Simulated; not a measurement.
# NiF2, a composed functional: a self-consistent calculation at fixed positions

Program: an electronic-structure code (development build), plane waves with its own PAW datasets. The cell is a known structure type with other elements put in, at an estimated volume. It was generated, and needn't be a real material.

## Input

Lengths are in Å, energies in eV and positions fractional. Keys for the starting density, mixing and convergence are left out.

```yaml
crystal:
  lattice:
    - [2.93017443, 0.0, 0.0]
    - [-1.46508721, 2.5376055, 0.0]
    - [-1.46508721, 0.8458685, 4.59764927]
  atoms:
    - { symbol: Ni, position: [0.0, 0.0, 0.0] }
    - { symbol: F, position: [0.25, 0.75, 0.75] }
    - { symbol: F, position: [0.75, 0.25, 0.25] }
kpoints:
  mp_grid: { grid: [7, 7, 4], shift: [0.5, 0.5, 0.5] }
magnetization:
  spin_polarized: false
scf:
  occupations: { method: gaussian, width: 0.0664 }
  lower_state_search: "off"
hamiltonian:
  pseudopotentials: { kind: paw }
  xc: { exchange: { b88: 0.48, pbe: 0.52 }, correlation: pbe }
basis:
  ecutwfc: 420
```

## Result

- Free energy: -7459.7273 eV per cell, -2486.5758 eV per atom (its zero depends on the PAW datasets)
- Energy extrapolated to zero smearing: -7459.7075 eV per cell
- Valence electrons: 32
- k-points at the start of the run: 56
- Spin: not polarised

Electrons near each atom are the smooth valence density's integral over a sphere (radii in Å: Ni 1.38, F 0.96). The spheres may overlap, only waves up to 11 Å⁻¹ are summed, and the values aren't ionic charges.

| Atom | Electrons |
|---|---|
| Ni 1 | 17.59 |
| F 2 | 6.67 |
| F 3 | 6.67 |

Long-wave Fourier components of the smooth valence density, as its integral over the cell times exp(-iG·r), in electrons:

| h k l | d, Å | Re | Im |
|---|---|---|---|
| 0 0 1 | 4.598 | 15.5 | 0.00 |
| 1 -1 -1 | 2.496 | 12.2 | 0.00 |
| 0 1 0 | 2.496 | 12.2 | 0.00 |
| 1 0 0 | 2.496 | 12.2 | 0.00 |
| 1 0 -1 | 2.381 | 2.58 | 0.00 |
| 1 -1 0 | 2.381 | 2.58 | 0.00 |
| 0 1 1 | 2.381 | 2.58 | 0.00 |
| 0 0 2 | 2.299 | 2.68 | 0.00 |
| 0 1 -1 | 2.044 | 18.8 | 0.00 |
| 1 0 1 | 2.044 | 18.8 | 0.00 |
| 1 -1 -2 | 2.044 | 18.8 | 0.00 |
| 1 -1 1 | 1.868 | 9.93 | 0.00 |
| 0 1 2 | 1.868 | 9.93 | 0.00 |
| 1 0 -2 | 1.868 | 9.93 | 0.00 |

This state isn't known to be the ground state.
